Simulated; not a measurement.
# Y2Ge2K2S8, PBE: a self-consistent calculation at fixed positions

Program: an electronic-structure code (development build), plane waves with its own PAW datasets. The cell is disordered. It was generated, and needn't be a real material.

## Input

Lengths are in Å, energies in eV and positions fractional. Keys for the starting density, mixing and convergence are left out.

```yaml
crystal:
  lattice:
    - [7.614048, -0.563784, -0.083623]
    - [0.317317, 6.372236, 1.162174]
    - [0.244479, -1.755202, 7.863055]
  atoms:
    - { symbol: "Y", position: [0.890637, 0.729584, 0.779978] }
    - { symbol: "Y", position: [0.046594, 0.148569, 0.083187] }
    - { symbol: Ge, position: [0.492439, 0.591951, 0.905946] }
    - { symbol: Ge, position: [0.67644, 0.9373, 0.222439] }
    - { symbol: K, position: [0.505615, 0.091881, 0.86747] }
    - { symbol: K, position: [0.429155, 0.679479, 0.505723] }
    - { symbol: S, position: [0.1988, 0.411289, 0.7827] }
    - { symbol: S, position: [0.290008, 0.775134, 0.141618] }
    - { symbol: S, position: [0.097278, 0.359408, 0.442894] }
    - { symbol: S, position: [0.435557, 0.221652, 0.320634] }
    - { symbol: S, position: [0.743944, 0.473272, 0.103289] }
    - { symbol: S, position: [0.167119, 0.052518, 0.628191] }
    - { symbol: S, position: [0.764794, 0.296613, 0.387078] }
    - { symbol: S, position: [0.926842, 0.692046, 0.384223] }
kpoints:
  mp_grid: { grid: [3, 3, 3], shift: [0.5, 0.5, 0.5] }
magnetization:
  spin_polarized: false
scf:
  occupations: { method: fermi_dirac }
  lower_state_search: "off"
hamiltonian:
  pseudopotentials: { kind: paw }
  xc: pbe
basis:
  ecutwfc: 420
```

## Result

- Free energy: -26580.7105 eV per cell, -1898.6222 eV per atom (its zero depends on the PAW datasets)
- Energy extrapolated to zero smearing: -26580.5745 eV per cell
- Valence electrons: 116
- k-points at the start of the run: 14
- Spin: not polarised

Electrons near each atom are the smooth valence density's integral over a sphere (radii in Å: Y 1.40, Ge 1.40, K 1.40, S 1.32). The spheres may overlap, only waves up to 11 Å⁻¹ are summed, and the values aren't ionic charges.

| Atom | Electrons |
|---|---|
| Y 1 | 8.60 |
| Y 2 | 8.56 |
| Ge 3 | 12.56 |
| Ge 4 | 12.47 |
| K 5 | 7.86 |
| K 6 | 7.84 |
| S 7 | 5.11 |
| S 8 | 5.06 |
| S 9 | 5.02 |
| S 10 | 5.05 |
| S 11 | 5.10 |
| S 12 | 5.03 |
| S 13 | 5.03 |
| S 14 | 5.00 |

Long-wave Fourier components of the smooth valence density, as the integral over the cell of the density times exp(-iG·r), in electrons:

| h k l | d, Å | Re | Im |
|---|---|---|---|
| 0 0 1 | 8.050 | 10.2 | -7.04 |
| 1 0 0 | 7.628 | -10.2 | 4.00 |
| 0 1 0 | 6.479 | -0.90 | 7.14 |
| 1 0 1 | 5.636 | 4.38 | 3.84 |
| 1 0 -1 | 5.444 | -21.9 | 5.60 |
| 0 1 -1 | 5.140 | 8.23 | 13.3 |
| 1 -1 0 | 4.999 | 9.35 | 12.2 |
| 0 1 1 | 4.959 | -4.12 | -10.4 |
| 1 1 0 | 4.880 | -5.30 | -4.24 |
| 1 -1 1 | 4.347 | 15.4 | 13.5 |
| 1 1 -1 | 4.183 | 4.56 | -4.99 |
| 1 1 1 | 4.163 | 5.00 | -2.87 |
| 1 -1 -1 | 4.152 | -1.30 | -8.01 |
| 0 0 2 | 4.025 | -5.16 | 12.1 |

This state isn't known to be the ground state.
